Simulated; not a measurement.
# Sr2H2I2, a composed functional: a self-consistent calculation at fixed positions

Program: an electronic-structure code (development build), plane waves with its own PAW datasets. The cell is a slab in vacuum. It was generated, and needn't be a real material.

## Input

Lengths are in Å, energies in eV and positions fractional. Keys for the starting density, mixing and convergence are left out.

```yaml
crystal:
  lattice:
    - [4.340819, 0.0, 0.0]
    - [0.079098, -4.362611, 0.0]
    - [0.0, 0.0, 19.158433]
  atoms:
    - { symbol: Sr, position: [0.475493, 0.978412, 0.33031] }
    - { symbol: Sr, position: [0.025771, 0.467549, 0.137423] }
    - { symbol: H, position: [0.022937, 0.987437, 0.229427] }
    - { symbol: H, position: [0.522728, 0.466799, 0.228907] }
    - { symbol: I, position: [0.507455, 0.001616, 0.092568] }
    - { symbol: I, position: [0.005287, 0.477694, 0.370074] }
kpoints:
  mp_grid: { grid: [4, 4, 1], shift: [0.5, 0.0, 0.0] }
magnetization:
  spin_polarized: false
scf:
  occupations: { method: fermi_dirac }
  lower_state_search: "off"
hamiltonian:
  pseudopotentials: { kind: paw }
  xc:
    exchange: { pbe: { weight: 1.0, kappa: 0.878, mu: 0.2472 } }
    correlation: pbe
basis:
  ecutwfc: 420
```

## Result

- Free energy: -22240.3793 eV per cell, -3706.7299 eV per atom (its zero depends on the PAW datasets)
- Energy extrapolated to zero smearing: -22240.3793 eV per cell
- Valence electrons: 56
- k-points at the start of the run: 8
- Spin: not polarised

Electrons near each atom are the smooth valence density's integral over a sphere (radii in Å: Sr 1.40, H 0.66, I 1.40). The spheres may overlap, only waves up to 11 Å⁻¹ are summed, and the values aren't ionic charges.

| Atom | Electrons |
|---|---|
| Sr 1 | 8.01 |
| Sr 2 | 8.01 |
| H 3 | 0.60 |
| H 4 | 0.59 |
| I 5 | 15.21 |
| I 6 | 15.21 |

Long-wave Fourier components of the smooth valence density, as the integral over the cell of the density times exp(-iG·r), in electrons:

| h k l | d, Å | Re | Im |
|---|---|---|---|
| 0 0 1 | 19.158 | 4.43 | -39.3 |
| 0 0 2 | 9.579 | -2.91 | -0.57 |
| 0 0 3 | 6.386 | 9.22 | -25.9 |
| 0 0 4 | 4.790 | -30.5 | -14.6 |
| 0 1 0 | 4.363 | 0.22 | -2.54 |
| 1 0 0 | 4.340 | 0.00 | -1.88 |
| 0 1 1 | 4.254 | 10.8 | 1.29 |
| 0 1 -1 | 4.254 | 14.3 | -1.58 |
| 1 0 1 | 4.233 | -14.2 | -0.98 |
| 1 0 -1 | 4.233 | -11.0 | 2.20 |
| 0 1 2 | 3.970 | 3.08 | -12.9 |
| 0 1 -2 | 3.970 | 3.73 | 12.7 |
| 1 0 2 | 3.953 | -2.66 | 13.8 |
| 1 0 -2 | 3.953 | -4.21 | -12.0 |

This state isn't known to be the ground state.
